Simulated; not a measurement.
# CsCdCl3, r2SCAN: a self-consistent calculation at fixed positions

Program: an electronic-structure code (development build), plane waves with its own PAW datasets. The cell is a crystal's, with a point defect. It was generated, and needn't be a real material.

## Input

Lengths are in Å, energies in eV and positions fractional. Keys for the starting density, mixing and convergence are left out.

```yaml
crystal:
  lattice:
    - [5.643708, 0.108353, -0.068873]
    - [0.108353, 5.450317, 0.17071]
    - [-0.068873, 0.17071, 5.736924]
  atoms:
    - { symbol: Cs, position: [0.995926, 0.991771, 0.026746] }
    - { symbol: Cd, position: [0.511423, 0.481872, 0.520867] }
    - { symbol: Cl, position: [0.995246, 0.511554, 0.494926] }
    - { symbol: Cl, position: [0.499638, 0.988816, 0.505214] }
    - { symbol: Cl, position: [0.516572, 0.506712, 0.003347] }
kpoints:
  mp_grid: { grid: [3, 4, 3], shift: [0.0, 0.0, 0.5] }
magnetization:
  spin_polarized: false
scf:
  occupations: { method: fermi_dirac }
  lower_state_search: "off"
hamiltonian:
  pseudopotentials: { kind: paw }
  xc: r2scan
basis:
  ecutwfc: 500
```

## Result

- Free energy: -17213.0750 eV per cell, -3442.6150 eV per atom (its zero depends on the PAW datasets)
- Energy extrapolated to zero smearing: -17213.0750 eV per cell
- Valence electrons: 50
- k-points at the start of the run: 19
- Spin: not polarised

Electrons near each atom are the smooth valence density's integral over a sphere (radii in Å: Cs 1.40, Cd 1.40, Cl 1.28). The spheres may overlap, only waves up to 11 Å⁻¹ are summed, and the values aren't ionic charges.

| Atom | Electrons |
|---|---|
| Cs 1 | 6.66 |
| Cd 2 | 18.35 |
| Cl 3 | 6.18 |
| Cl 4 | 6.18 |
| Cl 5 | 6.17 |

Long-wave Fourier components of the smooth valence density, as its integral over the cell times exp(-iG·r), in electrons:

| h k l | d, Å | Re | Im |
|---|---|---|---|
| 0 0 1 | 5.727 | -16.9 | 1.10 |
| 1 0 0 | 5.639 | -16.9 | 2.19 |
| 0 1 0 | 5.440 | -16.8 | -0.56 |
| 0 1 1 | 4.072 | 15.4 | -0.90 |
| 1 0 -1 | 4.072 | 15.3 | 2.44 |
| 1 1 0 | 3.996 | 15.2 | 0.16 |
| 1 0 1 | 3.967 | 14.9 | -3.63 |
| 1 -1 0 | 3.839 | 14.7 | -3.41 |
| 0 1 -1 | 3.828 | 14.4 | 3.82 |
| 1 1 1 | 3.319 | 1.45 | 0.40 |
| 1 -1 -1 | 3.283 | 1.29 | 1.25 |
| 1 1 -1 | 3.237 | 1.17 | -1.96 |
| 1 -1 1 | 3.102 | 1.10 | 3.50 |
| 0 0 2 | 2.864 | 24.9 | -4.41 |

This state isn't known to be the ground state.
